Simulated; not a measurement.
# LaPd2, a composed functional: a self-consistent calculation at fixed positions

Program: an electronic-structure code (development build), plane waves with its own PAW datasets. The cell matches entry 1542010 of the Crystallography Open Database, at 0.995 times its volume per atom.

## Input

Lengths are in Å, energies in eV and positions fractional. Keys for the starting density, mixing and convergence are left out.

```yaml
crystal:
  lattice:
    - [-2.09016691, 2.09016691, 4.91947832]
    - [2.09016691, -2.09016691, 4.91947832]
    - [2.09016691, 2.09016691, -4.91947832]
  atoms:
    - { symbol: La, position: [0.0, 0.0, 0.0] }
    - { symbol: Pd, position: [0.75, 0.25, 0.5] }
    - { symbol: Pd, position: [0.25, 0.75, 0.5] }
kpoints:
  mp_grid: { grid: [5, 5, 6], shift: [0.0, 0.0, 0.5] }
magnetization:
  spin_polarized: false
scf:
  occupations: { method: fermi_dirac }
  lower_state_search: "off"
hamiltonian:
  pseudopotentials: { kind: paw }
  xc: { exchange: b88, correlation: lda }
basis:
  ecutwfc: 420
```

## Result

- Free energy: -20426.3008 eV per cell, -6808.7669 eV per atom (its zero depends on the PAW datasets)
- Energy extrapolated to zero smearing: -20426.2566 eV per cell
- Valence electrons: 47
- k-points at the start of the run: 45
- Spin: not polarised

Electrons near each atom are the smooth valence density's integral over a sphere (radii in Å: La 1.40, Pd 1.40). The spheres may overlap, only waves up to 11 Å⁻¹ are summed, and the values aren't ionic charges.

| Atom | Electrons |
|---|---|
| La 1 | 8.14 |
| Pd 2 | 17.16 |
| Pd 3 | 17.16 |

Long-wave Fourier components of the smooth valence density, as its integral over the cell times exp(-iG·r), in electrons:

| h k l | d, Å | Re | Im |
|---|---|---|---|
| 1 1 -1 | 4.920 | -23.5 | 0.00 |
| 0 1 0 | 3.848 | 5.65 | 0.00 |
| 0 1 -1 | 3.848 | 5.65 | 0.00 |
| 1 0 0 | 3.848 | 5.65 | 0.00 |
| 1 0 -1 | 3.848 | 5.65 | 0.00 |
| 0 0 1 | 2.956 | -19.1 | 0.00 |
| 1 -1 0 | 2.956 | -19.1 | 0.00 |
| 1 2 -2 | 2.580 | 3.02 | 0.00 |
| 1 2 -1 | 2.580 | 3.02 | 0.00 |
| 2 1 -2 | 2.580 | 3.02 | 0.00 |
| 2 1 -1 | 2.580 | 3.02 | 0.00 |
| 0 2 -1 | 2.534 | 22.9 | 0.00 |
| 1 1 0 | 2.534 | 22.9 | 0.00 |
| 1 1 -2 | 2.534 | 22.9 | 0.00 |

This state isn't known to be the ground state.
